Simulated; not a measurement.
# LiOs3, a composed functional: a self-consistent calculation at fixed positions

Program: an electronic-structure code (development build), plane waves with its own PAW datasets. The cell is a known structure type with other elements put in, then strained and with its atoms displaced. It was generated, and needn't be a real material.

## Input

Lengths are in Å, energies in eV and positions fractional. Keys for the starting density, mixing and convergence are left out.

```yaml
crystal:
  lattice:
    - [-0.149614, 0.033002, 4.71823]
    - [2.676495, -0.016552, -0.085617]
    - [1.38613, 4.3698, -2.371204]
  atoms:
    - { symbol: Li, position: [0.969661, 0.010614, 0.989645] }
    - { symbol: Os, position: [0.490834, 0.524511, 0.990504] }
    - { symbol: Os, position: [0.061264, 0.271376, 0.511047] }
    - { symbol: Os, position: [0.554556, 0.758583, 0.484717] }
kpoints:
  mp_grid: { grid: [3, 4, 3], shift: [0, 0, 0] }
magnetization:
  spin_polarized: false
scf:
  occupations: { method: fermi_dirac }
hamiltonian:
  pseudopotentials: { kind: paw }
  xc: { preset: r2scan0, exx: 0.279 }
basis:
  ecutwfc: 500
```

## Result

The hybrid ran on the mesh above. Its free energy and density were then corrected to a 4×7×4 mesh, by adding the change that an r2SCAN run showed between the two meshes.

- Free energy: -34382.5419 eV per cell, -8595.6355 eV per atom (its zero depends on the PAW datasets)
- Valence electrons: 51
- k-points at the start of the run: 19
- Spin: not polarised

Electrons near each atom are the smooth valence density's integral over a sphere (radii in Å: Li 1.40, Os 1.40). The spheres may overlap, only waves up to 11 Å⁻¹ are summed, and the values aren't ionic charges.

| Atom | Electrons |
|---|---|
| Li 1 | 3.42 |
| Os 2 | 15.02 |
| Os 3 | 15.06 |
| Os 4 | 15.05 |

Long-wave Fourier components of the smooth valence density, as its integral over the cell times exp(-iG·r), in electrons:

| h k l | d, Å | Re | Im |
|---|---|---|---|
| 0 0 1 | 4.394 | -9.66 | 0.56 |
| 1 0 0 | 4.175 | -9.64 | -0.69 |
| 1 0 -1 | 4.129 | -9.94 | -1.02 |
| 0 1 0 | 2.565 | -6.27 | 1.08 |
| 0 1 1 | 2.549 | -3.81 | 0.56 |
| 1 0 1 | 2.503 | -5.08 | 1.06 |
| 1 0 -2 | 2.473 | -4.69 | 2.55 |
| 1 -1 -1 | 2.390 | 4.62 | -11.7 |
| 2 0 -1 | 2.355 | -1.71 | 9.94 |
| 1 1 0 | 2.264 | 2.29 | -11.6 |
| 0 0 2 | 2.197 | 19.1 | 1.23 |
| 1 -1 0 | 2.115 | 9.96 | 12.3 |
| 2 0 0 | 2.088 | 15.0 | -6.05 |
| 1 -1 -2 | 2.085 | 10.1 | 10.8 |

This state isn't known to be the ground state.
